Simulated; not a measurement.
# Ru2LaRb, a composed functional: a self-consistent calculation at fixed positions

Program: an electronic-structure code (development build), plane waves with its own PAW datasets. The cell is a known structure type with other elements put in, at an estimated volume. It was generated, and needn't be a real material.

## Input

Lengths are in Å, energies in eV and positions fractional. Keys for the starting density, mixing and convergence are left out.

```yaml
crystal:
  lattice:
    - [3.907091, 0.0, 0.0]
    - [-1.953546, 3.383645, 0.0]
    - [0.0, -2.25576, 7.447572]
  atoms:
    - { symbol: Ru, position: [0.23179, 0.46358, 0.69537] }
    - { symbol: Ru, position: [0.76821, 0.53642, 0.30463] }
    - { symbol: La, position: [0.5, 0.0, 0.5] }
    - { symbol: Rb, position: [0.0, 0.0, 0.0] }
kpoints:
  mp_grid: { grid: [5, 6, 3], shift: [0.0, 0.0, 0.5] }
magnetization:
  spin_polarized: false
scf:
  occupations: { method: fermi_dirac, width: 0.0288 }
  lower_state_search: "off"
hamiltonian:
  pseudopotentials: { kind: paw }
  xc:
    exchange: { pbe: { weight: 1.0, kappa: 1.279, mu: 0.25 } }
    correlation: lyp
basis:
  ecutwfc: 420
```

## Result

- Free energy: -21378.1395 eV per cell, -5344.5349 eV per atom (its zero depends on the PAW datasets)
- Energy extrapolated to zero smearing: -21378.1279 eV per cell
- Valence electrons: 52
- k-points at the start of the run: 46
- Spin: not polarised

Electrons near each atom are the smooth valence density's integral over a sphere (radii in Å: Ru 1.40, La 1.40, Rb 1.40). The spheres may overlap, only waves up to 11 Å⁻¹ are summed, and the values aren't ionic charges.

| Atom | Electrons |
|---|---|
| Ru 1 | 15.22 |
| Ru 2 | 15.22 |
| La 3 | 8.77 |
| Rb 4 | 7.56 |

Long-wave Fourier components of the smooth valence density, as its integral over the cell times exp(-iG·r), in electrons:

| h k l | d, Å | Re | Im |
|---|---|---|---|
| 0 0 1 | 7.448 | -11.4 | 0.00 |
| 0 0 2 | 3.724 | -6.93 | 0.00 |
| 0 1 -1 | 3.345 | 2.34 | 0.00 |
| 1 0 0 | 3.345 | 2.35 | 0.00 |
| 1 -1 0 | 3.345 | 2.35 | 0.00 |
| 0 1 0 | 3.238 | -11.1 | 0.00 |
| 1 0 -1 | 3.238 | -11.1 | 0.00 |
| 1 -1 1 | 3.238 | -11.1 | 0.00 |
| 0 1 -2 | 2.894 | 24.7 | 0.00 |
| 1 0 1 | 2.894 | 24.7 | 0.00 |
| 1 -1 -1 | 2.894 | 24.7 | 0.00 |
| 0 1 1 | 2.697 | 9.88 | 0.00 |
| 1 0 -2 | 2.697 | 9.88 | 0.00 |
| 1 -1 2 | 2.697 | 9.88 | 0.00 |

This state isn't known to be the ground state.
